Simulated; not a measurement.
# N4Be4Ca2, r2SCAN: a self-consistent calculation at fixed positions

Program: an electronic-structure code (development build), plane waves with its own PAW datasets. The cell is disordered. It was generated, and needn't be a real material.

## Input

Lengths are in Å, energies in eV and positions fractional. Keys for the starting density, mixing and convergence are left out.

```yaml
crystal:
  lattice:
    - [5.184862, 0.14931, 0.06695]
    - [-0.043723, 4.68275, -0.146587]
    - [-0.225579, -0.840391, 4.890242]
  atoms:
    - { symbol: "N", position: [0.466018, 0.739502, 0.028846] }
    - { symbol: "N", position: [0.175295, 0.71566, 0.205724] }
    - { symbol: "N", position: [0.447151, 0.870738, 0.428933] }
    - { symbol: "N", position: [0.889401, 0.474575, 0.914006] }
    - { symbol: Be, position: [0.139405, 0.166358, 0.18468] }
    - { symbol: Be, position: [0.822997, 0.851827, 0.147689] }
    - { symbol: Be, position: [0.256234, 0.486329, 0.625125] }
    - { symbol: Be, position: [0.545058, 0.241207, 0.792157] }
    - { symbol: Ca, position: [0.671903, 0.392779, 0.329512] }
    - { symbol: Ca, position: [0.026079, 0.995897, 0.650078] }
kpoints:
  mp_grid: { grid: [4, 4, 4], shift: [0.0, 0.5, 0.0] }
magnetization:
  spin_polarized: false
scf:
  occupations: { method: gaussian, width: 0.0357 }
  lower_state_search: "off"
hamiltonian:
  pseudopotentials: { kind: paw }
  xc: r2scan
basis:
  ecutwfc: 500
```

## Result

- Free energy: -5544.6246 eV per cell, -554.4625 eV per atom (its zero depends on the PAW datasets)
- Energy extrapolated to zero smearing: -5544.6231 eV per cell
- Valence electrons: 48
- k-points at the start of the run: 32
- Spin: not polarised

Electrons near each atom are the smooth valence density's integral over a sphere (radii in Å: N 1.02, Be 1.31, Ca 1.40). The spheres may overlap, only waves up to 11 Å⁻¹ are summed, and the values aren't ionic charges.

| Atom | Electrons |
|---|---|
| N 1 | 4.52 |
| N 2 | 4.60 |
| N 3 | 4.59 |
| N 4 | 4.62 |
| Be 5 | 1.67 |
| Be 6 | 2.21 |
| Be 7 | 1.64 |
| Be 8 | 1.67 |
| Ca 9 | 8.70 |
| Ca 10 | 8.73 |

Long-wave Fourier components of the smooth valence density, as the integral over the cell of the density times exp(-iG·r), in electrons:

| h k l | d, Å | Re | Im |
|---|---|---|---|
| 1 0 0 | 5.183 | 1.15 | 1.51 |
| 0 0 1 | 4.864 | -2.26 | -5.07 |
| 0 1 0 | 4.591 | -0.73 | 4.69 |
| 0 1 -1 | 3.729 | -9.32 | -2.51 |
| 1 0 -1 | 3.610 | -0.56 | -7.87 |
| 1 0 1 | 3.488 | 1.77 | 8.48 |
| 1 1 0 | 3.457 | 11.3 | -9.49 |
| 1 -1 0 | 3.417 | -4.02 | -4.34 |
| 1 1 -1 | 3.080 | -4.38 | 2.31 |
| 0 1 1 | 3.050 | -3.76 | 8.75 |
| 1 -1 1 | 2.977 | -5.85 | 10.3 |
| 1 -1 -1 | 2.644 | -1.24 | -3.97 |
| 1 1 1 | 2.613 | -4.49 | -3.09 |
| 2 0 0 | 2.592 | 5.68 | -2.17 |

This state isn't known to be the ground state.
